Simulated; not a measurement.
# Cu6Si2O7, a composed functional: a self-consistent calculation at fixed positions

Program: an electronic-structure code (development build), plane waves with its own PAW datasets. The cell is a known structure type with other elements put in, at an estimated volume. It was generated, and needn't be a real material.

## Input

Lengths are in Å, energies in eV and positions fractional. Keys for the starting density, mixing and convergence are left out.

```yaml
crystal:
  lattice:
    - [5.084291, 3.320901, 0.0]
    - [5.084291, -3.320901, 0.0]
    - [1.918726, 0.0, -4.814199]
  atoms:
    - { symbol: Cu, position: [0.114, 0.114, 0.951] }
    - { symbol: Cu, position: [0.886, 0.886, 0.049] }
    - { symbol: Cu, position: [0.3578, 0.8732, 0.4211] }
    - { symbol: Cu, position: [0.1268, 0.6422, 0.5789] }
    - { symbol: Cu, position: [0.6422, 0.1268, 0.5789] }
    - { symbol: Cu, position: [0.8732, 0.3578, 0.4211] }
    - { symbol: Si, position: [0.6491, 0.6491, 0.895] }
    - { symbol: Si, position: [0.3509, 0.3509, 0.105] }
    - { symbol: O, position: [0.303, 0.303, 0.887] }
    - { symbol: O, position: [0.697, 0.697, 0.113] }
    - { symbol: O, position: [0.479, 0.143, 0.272] }
    - { symbol: O, position: [0.857, 0.521, 0.728] }
    - { symbol: O, position: [0.521, 0.857, 0.728] }
    - { symbol: O, position: [0.143, 0.479, 0.272] }
    - { symbol: O, position: [0.5, 0.5, 0.0] }
kpoints:
  mp_grid: { grid: [4, 4, 4], shift: [0.0, 0.0, 0.5] }
magnetization:
  spin_polarized: false
scf:
  occupations: { method: fermi_dirac, width: 0.0271 }
  lower_state_search: "off"
hamiltonian:
  pseudopotentials: { kind: paw }
  xc:
    exchange: { pbe: { weight: 1.0, kappa: 0.771, mu: 0.1142 } }
    correlation: { pbe: { weight: 1.0, beta: 0.086 } }
basis:
  ecutwfc: 420
```

## Result

- Free energy: -44568.7849 eV per cell, -2971.2523 eV per atom (its zero depends on the PAW datasets)
- Energy extrapolated to zero smearing: -44568.7732 eV per cell
- Valence electrons: 164
- k-points at the start of the run: 20
- Spin: not polarised

Electrons near each atom are the smooth valence density's integral over a sphere (radii in Å: Cu 1.40, Si 1.40, O 0.95). The spheres may overlap, only waves up to 11 Å⁻¹ are summed, and the values aren't ionic charges.

| Atom | Electrons |
|---|---|
| Cu 1 | 18.71 |
| Cu 2 | 18.71 |
| Cu 3 | 18.70 |
| Cu 4 | 18.70 |
| Cu 5 | 18.70 |
| Cu 6 | 18.70 |
| Si 7 | 12.78 |
| Si 8 | 12.78 |
| O 9 | 6.03 |
| O 10 | 6.03 |
| O 11 | 6.04 |
| O 12 | 6.04 |
| O 13 | 6.04 |
| O 14 | 6.04 |
| O 15 | 6.36 |

Long-wave Fourier components of the smooth valence density, as its integral over the cell times exp(-iG·r), in electrons:

| h k l | d, Å | Re | Im |
|---|---|---|---|
| 0 1 0 | 5.433 | 12.2 | 0.00 |
| 1 0 0 | 5.433 | 12.2 | 0.00 |
| 0 0 1 | 4.814 | -12.8 | 0.00 |
| 1 1 0 | 4.723 | -7.06 | 0.00 |
| 1 1 1 | 4.248 | -11.0 | 0.00 |
| 0 1 1 | 4.058 | 12.6 | 0.00 |
| 1 0 1 | 4.058 | 12.6 | 0.00 |
| 1 -1 0 | 3.321 | -22.7 | 0.00 |
| 0 1 -1 | 3.274 | 10.9 | 0.00 |
| 1 0 -1 | 3.274 | 10.9 | 0.00 |
| 1 2 1 | 2.913 | -5.77 | 0.00 |
| 2 1 1 | 2.913 | -5.77 | 0.00 |
| 1 1 -1 | 2.880 | 6.85 | 0.00 |
| 1 2 0 | 2.845 | -4.29 | 0.00 |

This state isn't known to be the ground state.
